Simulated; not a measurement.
# NbF6Hg2, BLYP: a self-consistent calculation at fixed positions

Program: an electronic-structure code (development build), plane waves with its own PAW datasets. The cell is a known structure type with other elements put in, at an estimated volume. It was generated, and needn't be a real material.

## Input

Lengths are in Å, energies in eV and positions fractional. Keys for the starting density, mixing and convergence are left out.

```yaml
crystal:
  lattice:
    - [2.781427, 4.81757, 0.0]
    - [-2.781427, 4.81757, 0.0]
    - [0.0, 0.0, 4.39886]
  atoms:
    - { symbol: Nb, position: [0.0, 0.0, 0.0] }
    - { symbol: F, position: [0.156, 0.688, 0.202] }
    - { symbol: F, position: [0.156, 0.156, 0.202] }
    - { symbol: F, position: [0.688, 0.156, 0.202] }
    - { symbol: F, position: [0.844, 0.312, 0.798] }
    - { symbol: F, position: [0.312, 0.844, 0.798] }
    - { symbol: F, position: [0.844, 0.844, 0.798] }
    - { symbol: Hg, position: [0.33333, 0.33334, 0.669] }
    - { symbol: Hg, position: [0.66667, 0.66666, 0.331] }
kpoints:
  mp_grid: { grid: [4, 4, 4], shift: [0.0, 0.0, 0.0] }
magnetization:
  spin_polarized: false
scf:
  occupations: { method: fermi_dirac }
  lower_state_search: "off"
hamiltonian:
  pseudopotentials: { kind: paw }
  xc: blyp
basis:
  ecutwfc: 420
```

## Result

- Free energy: -37109.7696 eV per cell, -4123.3077 eV per atom (its zero depends on the PAW datasets)
- Energy extrapolated to zero smearing: -37109.7095 eV per cell
- Valence electrons: 95
- k-points at the start of the run: 13
- Spin: not polarised

Electrons near each atom are the smooth valence density's integral over a sphere (radii in Å: Nb 1.40, F 0.96, Hg 1.40). The spheres may overlap, only waves up to 11 Å⁻¹ are summed, and the values aren't ionic charges.

| Atom | Electrons |
|---|---|
| Nb 1 | 14.92 |
| F 2 | 6.88 |
| F 3 | 6.88 |
| F 4 | 6.88 |
| F 5 | 6.88 |
| F 6 | 6.88 |
| F 7 | 6.88 |
| Hg 8 | 18.47 |
| Hg 9 | 18.47 |

Long-wave Fourier components of the smooth valence density, as its integral over the cell times exp(-iG·r), in electrons:

| h k l | d, Å | Re | Im |
|---|---|---|---|
| 0 1 0 | 4.818 | 2.41 | 0.00 |
| 1 0 0 | 4.818 | 2.41 | 0.00 |
| 1 1 0 | 4.818 | 2.41 | 0.00 |
| 0 0 1 | 4.399 | 4.79 | 0.00 |
| 1 1 1 | 3.248 | 3.97 | 0.00 |
| 1 1 -1 | 3.248 | 28.4 | 0.00 |
| 0 1 1 | 3.248 | 28.4 | 0.00 |
| 0 1 -1 | 3.248 | 3.97 | 0.00 |
| 1 0 1 | 3.248 | 28.4 | 0.00 |
| 1 0 -1 | 3.248 | 3.97 | 0.00 |
| 1 2 0 | 2.781 | 19.6 | 0.00 |
| 1 -1 0 | 2.781 | 19.6 | 0.00 |
| 2 1 0 | 2.781 | 19.6 | 0.00 |
| 0 2 0 | 2.409 | -19.0 | 0.00 |

This state isn't known to be the ground state.
